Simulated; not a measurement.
# Pb2Nb6, r2SCAN: a self-consistent calculation at fixed positions

Program: an electronic-structure code (development build), plane waves with its own PAW datasets. The cell is strained, with displaced atoms. It was generated, and needn't be a real material.

## Input

Lengths are in Å, energies in eV and positions fractional. Keys for the starting density, mixing and convergence are left out.

```yaml
crystal:
  lattice:
    - [5.497621, -0.095747, -0.121623]
    - [-0.095747, 5.499489, -0.050227]
    - [-0.121623, -0.050227, 5.193341]
  atoms:
    - { symbol: Pb, position: [0.002736, 0.004166, 0.007462] }
    - { symbol: Pb, position: [0.480514, 0.493488, 0.506403] }
    - { symbol: Nb, position: [0.256284, 0.999402, 0.50537] }
    - { symbol: Nb, position: [0.518203, 0.761276, 0.026059] }
    - { symbol: Nb, position: [0.755398, 0.999289, 0.508957] }
    - { symbol: Nb, position: [0.483529, 0.251148, 0.013538] }
    - { symbol: Nb, position: [0.001087, 0.511866, 0.759298] }
    - { symbol: Nb, position: [0.016864, 0.51199, 0.261046] }
kpoints:
  mp_grid: { grid: [4, 4, 4], shift: [0.0, 0.5, 0.5] }
magnetization:
  spin_polarized: false
scf:
  occupations: { method: gaussian, width: 0.0423 }
  lower_state_search: "off"
hamiltonian:
  pseudopotentials: { kind: paw }
  xc: r2scan
basis:
  ecutwfc: 500
```

## Result

- Free energy: -51222.7176 eV per cell, -6402.8397 eV per atom (its zero depends on the PAW datasets)
- Energy extrapolated to zero smearing: -51222.7139 eV per cell
- Valence electrons: 106
- k-points at the start of the run: 32
- Spin: not polarised

Electrons near each atom are the smooth valence density's integral over a sphere (radii in Å: Pb 1.40, Nb 1.40). The spheres may overlap, only waves up to 11 Å⁻¹ are summed, and the values aren't ionic charges.

| Atom | Electrons |
|---|---|
| Pb 1 | 12.40 |
| Pb 2 | 12.39 |
| Nb 3 | 11.34 |
| Nb 4 | 11.32 |
| Nb 5 | 11.31 |
| Nb 6 | 11.32 |
| Nb 7 | 11.39 |
| Nb 8 | 11.43 |

Long-wave Fourier components of the smooth valence density, as its integral over the cell times exp(-iG·r), in electrons:

| h k l | d, Å | Re | Im |
|---|---|---|---|
| 0 1 0 | 5.496 | 0.75 | 0.89 |
| 1 0 0 | 5.491 | 0.08 | -2.66 |
| 0 0 1 | 5.189 | -0.27 | -1.71 |
| 1 -1 0 | 3.955 | 2.81 | 0.58 |
| 1 0 -1 | 3.861 | 2.56 | -0.23 |
| 1 1 0 | 3.817 | -0.96 | 3.47 |
| 0 1 -1 | 3.811 | 1.44 | 0.09 |
| 0 1 1 | 3.736 | 2.80 | -0.20 |
| 1 0 1 | 3.687 | 0.70 | 2.43 |
| 1 -1 -1 | 3.174 | 0.14 | -0.49 |
| 1 1 -1 | 3.144 | -1.74 | -1.65 |
| 1 -1 1 | 3.118 | 2.32 | -0.78 |
| 1 1 1 | 3.010 | -1.76 | -1.33 |
| 0 2 0 | 2.748 | 25.9 | -0.59 |

This state isn't known to be the ground state.
